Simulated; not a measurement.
# WC, a composed functional: a self-consistent calculation at fixed positions

Program: an electronic-structure code (development build), plane waves with its own PAW datasets. The cell matches entry 2100657 of the Crystallography Open Database, at 1.041 times its volume per atom.

## Input

Lengths are in Å, energies in eV and positions fractional. Keys for the starting density, mixing and convergence are left out.

```yaml
crystal:
  lattice:
    - [2.93815705, 0.0, 0.0]
    - [-1.46907852, 2.54451434, 0.0]
    - [0.0, 0.0, 2.87218001]
  atoms:
    - { symbol: W, position: [0.0, 0.0, 0.0] }
    - { symbol: C, position: [0.6667, 0.3333, 0.5] }
kpoints:
  mp_grid: { grid: [7, 7, 6], shift: [0.0, 0.0, 0.0] }
magnetization:
  spin_polarized: false
scf:
  occupations: { method: fermi_dirac }
  lower_state_search: "off"
hamiltonian:
  pseudopotentials: { kind: paw }
  xc: { exchange: r2scan, correlation: pbe }
basis:
  ecutwfc: 500
```

## Result

- Free energy: -10647.4301 eV per cell, -5323.7151 eV per atom (its zero depends on the PAW datasets)
- Energy extrapolated to zero smearing: -10647.4245 eV per cell
- Valence electrons: 18
- k-points at the start of the run: 64
- Spin: not polarised

Electrons near each atom are the smooth valence density's integral over a sphere (radii in Å: W 1.40, C 1.06). The spheres may overlap, only waves up to 11 Å⁻¹ are summed, and the values aren't ionic charges.

| Atom | Electrons |
|---|---|
| W 1 | 12.81 |
| C 2 | 4.07 |

Long-wave Fourier components of the smooth valence density, as its integral over the cell times exp(-iG·r), in electrons:

| h k l | d, Å | Re | Im |
|---|---|---|---|
| 0 0 1 | 2.872 | 4.67 | 0.00 |
| 1 -1 0 | 2.545 | 4.91 | -1.65 |
| 0 1 0 | 2.545 | 4.91 | -1.65 |
| 1 0 0 | 2.545 | 4.91 | 1.65 |
| 1 -1 1 | 1.905 | 4.02 | 0.95 |
| 1 -1 -1 | 1.905 | 4.02 | 0.95 |
| 0 1 1 | 1.905 | 4.02 | 0.95 |
| 0 1 -1 | 1.905 | 4.02 | 0.95 |
| 1 0 1 | 1.905 | 4.02 | -0.95 |
| 1 0 -1 | 1.905 | 4.02 | -0.95 |
| 1 -2 0 | 1.469 | 2.13 | 0.00 |
| 2 -1 0 | 1.469 | 2.13 | 0.00 |
| 1 1 0 | 1.469 | 2.13 | 0.00 |
| 0 0 2 | 1.436 | 1.95 | 0.00 |

This state isn't known to be the ground state.
